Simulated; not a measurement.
# Cl8NbLi6, r2SCAN: a self-consistent calculation at fixed positions

Program: an electronic-structure code (development build), plane waves with its own PAW datasets. The cell is a known structure type with other elements put in, then strained and with its atoms displaced. It was generated, and needn't be a real material.

## Input

Lengths are in Å, energies in eV and positions fractional. Keys for the starting density, mixing and convergence are left out.

```yaml
crystal:
  lattice:
    - [0.068096, 5.031165, 5.050419]
    - [5.193473, -0.050911, 5.169427]
    - [5.103746, 5.060445, 0.038815]
  atoms:
    - { symbol: Cl, position: [0.287327, 0.245718, 0.205606] }
    - { symbol: Cl, position: [0.738869, 0.749268, 0.752543] }
    - { symbol: Nb, position: [0.021057, 0.00431, 0.973921] }
    - { symbol: Li, position: [0.476055, 0.965357, 0.029055] }
    - { symbol: Li, position: [0.486391, 0.965446, 0.525408] }
    - { symbol: Li, position: [0.047103, 0.466597, 0.541501] }
    - { symbol: Li, position: [0.995549, 0.537046, 0.983702] }
    - { symbol: Li, position: [0.546103, 0.483785, 0.981598] }
    - { symbol: Li, position: [0.037111, 0.990462, 0.492853] }
    - { symbol: Cl, position: [0.715292, 0.264168, 0.305879] }
    - { symbol: Cl, position: [0.238801, 0.759867, 0.226067] }
    - { symbol: Cl, position: [0.257793, 0.771304, 0.692135] }
    - { symbol: Cl, position: [0.756285, 0.238888, 0.772224] }
    - { symbol: Cl, position: [0.220101, 0.243262, 0.791934] }
    - { symbol: Cl, position: [0.733525, 0.742709, 0.255314] }
kpoints:
  mp_grid: { grid: [3, 3, 3], shift: [0.5, 0.5, 0.5] }
magnetization:
  spin_polarized: false
scf:
  occupations: { method: fermi_dirac, width: 0.0209 }
  lower_state_search: "off"
hamiltonian:
  pseudopotentials: { kind: paw }
  xc: r2scan
basis:
  ecutwfc: 500
```

## Result

- Free energy: -14486.9306 eV per cell, -965.7954 eV per atom (its zero depends on the PAW datasets)
- Energy extrapolated to zero smearing: -14486.9189 eV per cell
- Valence electrons: 87
- k-points at the start of the run: 14
- Spin: not polarised

Electrons near each atom are the smooth valence density's integral over a sphere (radii in Å: Cl 1.28, Nb 1.40, Li 1.40). The spheres may overlap, only waves up to 11 Å⁻¹ are summed, and the values aren't ionic charges.

| Atom | Electrons |
|---|---|
| Cl 1 | 6.29 |
| Cl 2 | 6.31 |
| Nb 3 | 11.49 |
| Li 4 | 2.92 |
| Li 5 | 2.87 |
| Li 6 | 2.76 |
| Li 7 | 2.68 |
| Li 8 | 2.78 |
| Li 9 | 2.88 |
| Cl 10 | 6.23 |
| Cl 11 | 6.37 |
| Cl 12 | 6.34 |
| Cl 13 | 6.35 |
| Cl 14 | 6.45 |
| Cl 15 | 6.27 |

Long-wave Fourier components of the smooth valence density, as its integral over the cell times exp(-iG·r), in electrons:

| h k l | d, Å | Re | Im |
|---|---|---|---|
| 0 1 0 | 5.979 | 11.9 | 0.64 |
| 1 1 1 | 5.900 | 8.78 | -0.38 |
| 0 0 1 | 5.841 | 11.2 | 2.59 |
| 1 0 0 | 5.796 | 8.20 | -2.25 |
| 0 1 1 | 5.113 | 6.00 | -0.78 |
| 1 1 0 | 5.088 | 5.73 | -4.79 |
| 1 0 1 | 5.071 | 5.82 | 2.80 |
| 1 2 1 | 3.663 | 4.35 | 0.81 |
| 0 1 -1 | 3.620 | 3.54 | -3.58 |
| 1 -1 0 | 3.607 | 4.30 | -3.20 |
| 1 1 2 | 3.593 | 5.63 | 3.18 |
| 2 1 1 | 3.564 | 4.09 | -1.99 |
| 1 0 -1 | 3.552 | 4.89 | -6.09 |
| 0 2 1 | 3.114 | 6.81 | -0.57 |

This state isn't known to be the ground state.
